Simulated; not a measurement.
# Be2Br2O2, r2SCAN0: a self-consistent calculation at fixed positions

Program: an electronic-structure code (development build), plane waves with its own PAW datasets. The cell is a known structure type with other elements put in, at an estimated volume. It was generated, and needn't be a real material.

## Input

Lengths are in Å, energies in eV and positions fractional. Keys for the starting density, mixing and convergence are left out.

```yaml
crystal:
  lattice:
    - [3.578337, 0.0, 0.0]
    - [0.0, 3.578337, 0.0]
    - [0.0, 0.0, 6.869114]
  atoms:
    - { symbol: Be, position: [0.0, 0.5, 0.1789] }
    - { symbol: Be, position: [0.5, 0.0, 0.8211] }
    - { symbol: Br, position: [0.0, 0.5, 0.6183] }
    - { symbol: Br, position: [0.5, 0.0, 0.3817] }
    - { symbol: O, position: [0.0, 0.0, 0.0] }
    - { symbol: O, position: [0.5, 0.5, 0.0] }
kpoints:
  mp_grid: { grid: [3, 3, 2], shift: [0, 0, 0] }
magnetization:
  spin_polarized: false
scf:
  occupations: { method: fermi_dirac, width: 0.0177 }
hamiltonian:
  pseudopotentials: { kind: paw }
  xc: r2scan0
basis:
  ecutwfc: 500
```

## Result

The hybrid ran on the mesh above. Its free energy and density were then corrected to a 5×5×3 mesh, by adding the change that an r2SCAN run showed between the two meshes.

- Free energy: -6900.7493 eV per cell, -1150.1249 eV per atom (its zero depends on the PAW datasets)
- Valence electrons: 30
- k-points at the start of the run: 6
- Spin: not polarised

Electrons near each atom are the smooth valence density's integral over a sphere (radii in Å: Be 1.31, Br 1.40, O 0.95). The spheres may overlap, only waves up to 11 Å⁻¹ are summed, and the values aren't ionic charges.

| Atom | Electrons |
|---|---|
| Be 1 | 1.10 |
| Be 2 | 1.10 |
| Br 3 | 6.07 |
| Br 4 | 6.07 |
| O 5 | 5.42 |
| O 6 | 5.42 |

Long-wave Fourier components of the smooth valence density, as its integral over the cell times exp(-iG·r), in electrons:

| h k l | d, Å | Re | Im |
|---|---|---|---|
| 0 0 1 | 6.869 | 4.02 | 0.00 |
| 0 0 2 | 3.435 | 9.68 | 0.00 |
| 0 1 1 | 3.174 | 0.00 | -3.68 |
| 0 1 -1 | 3.174 | 0.00 | 3.68 |
| 1 0 1 | 3.174 | 0.00 | 3.68 |
| 1 0 -1 | 3.174 | 0.00 | -3.68 |
| 1 1 0 | 2.530 | 3.76 | 0.00 |
| 1 -1 0 | 2.530 | 3.76 | 0.00 |
| 0 1 2 | 2.478 | 0.00 | 3.86 |
| 0 1 -2 | 2.478 | 0.00 | -3.86 |
| 1 0 2 | 2.478 | 0.00 | -3.86 |
| 1 0 -2 | 2.478 | 0.00 | 3.86 |
| 1 1 1 | 2.374 | 9.53 | 0.00 |
| 1 1 -1 | 2.374 | 9.53 | 0.00 |

This state isn't known to be the ground state.
